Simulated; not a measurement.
# As4Mn4Yb2, r2SCAN: a self-consistent calculation at fixed positions

Program: an electronic-structure code (development build), plane waves with its own PAW datasets. The cell is a slab in vacuum. It was generated, and needn't be a real material.

## Input

Lengths are in Å, energies in eV and positions fractional. Keys for the starting density, mixing and convergence are left out.

```yaml
crystal:
  lattice:
    - [7.072544, 0.0, 0.0]
    - [0.143587, -4.301796, 0.0]
    - [0.0, 0.0, 18.711206]
  atoms:
    - { symbol: As, position: [0.743597, 0.368875, 0.034591] }
    - { symbol: As, position: [0.693779, 0.906953, 0.224741] }
    - { symbol: As, position: [0.22358, 0.879925, 0.101983] }
    - { symbol: As, position: [0.212567, 0.401937, 0.288918] }
    - { symbol: Mn, position: [0.380965, 0.431371, 0.0324] }
    - { symbol: Mn, position: [0.375294, 0.938946, 0.231004] }
    - { symbol: Mn, position: [0.624103, 0.890747, 0.093718] }
    - { symbol: Mn, position: [0.593369, 0.39605, 0.278145] }
    - { symbol: Yb, position: [0.988592, 0.403319, 0.160489] }
    - { symbol: Yb, position: [0.951619, 0.888448, 0.355792] }
kpoints:
  mp_grid: { grid: [3, 4, 1], shift: [0.0, 0.5, 0.0] }
magnetization:
  spin_polarized: false
scf:
  occupations: { method: fermi_dirac }
  lower_state_search: standard
hamiltonian:
  pseudopotentials: { kind: paw }
  xc: r2scan
basis:
  ecutwfc: 500
```

## Result

- Free energy: -62678.8134 eV per cell, -6267.8813 eV per atom (its zero depends on the PAW datasets)
- Energy extrapolated to zero smearing: -62678.4374 eV per cell
- Valence electrons: 168
- k-points at the start of the run: 6
- Spin: not polarised

Electrons near each atom are the smooth valence density's integral over a sphere (radii in Å: As 1.40, Mn 1.40, Yb 1.40). The spheres may overlap, only waves up to 11 Å⁻¹ are summed, and the values aren't ionic charges.

| Atom | Electrons |
|---|---|
| As 1 | 14.00 |
| As 2 | 14.39 |
| As 3 | 14.03 |
| As 4 | 14.08 |
| Mn 5 | 13.97 |
| Mn 6 | 14.40 |
| Mn 7 | 14.18 |
| Mn 8 | 14.21 |
| Yb 9 | 21.96 |
| Yb 10 | 21.92 |

Long-wave Fourier components of the smooth valence density, as its integral over the cell times exp(-iG·r), in electrons:

| h k l | d, Å | Re | Im |
|---|---|---|---|
| 0 0 1 | 18.711 | 49.3 | -120 |
| 0 0 2 | 9.356 | -33.4 | -33.3 |
| 1 0 0 | 7.069 | 1.41 | 6.11 |
| 1 0 1 | 6.612 | -16.1 | -4.64 |
| 1 0 -1 | 6.612 | -20.7 | 6.95 |
| 0 0 3 | 6.237 | 17.9 | -6.70 |
| 1 0 2 | 5.640 | -6.67 | 15.8 |
| 1 0 -2 | 5.640 | -3.65 | -9.22 |
| 0 0 4 | 4.678 | 4.90 | -34.0 |
| 1 0 3 | 4.677 | -4.21 | -13.9 |
| 1 0 -3 | 4.677 | -10.6 | 19.3 |
| 0 1 0 | 4.302 | -0.44 | 0.17 |
| 0 1 1 | 4.192 | -10.5 | -15.9 |
| 0 1 -1 | 4.192 | -17.9 | -2.69 |

This state isn't known to be the ground state.
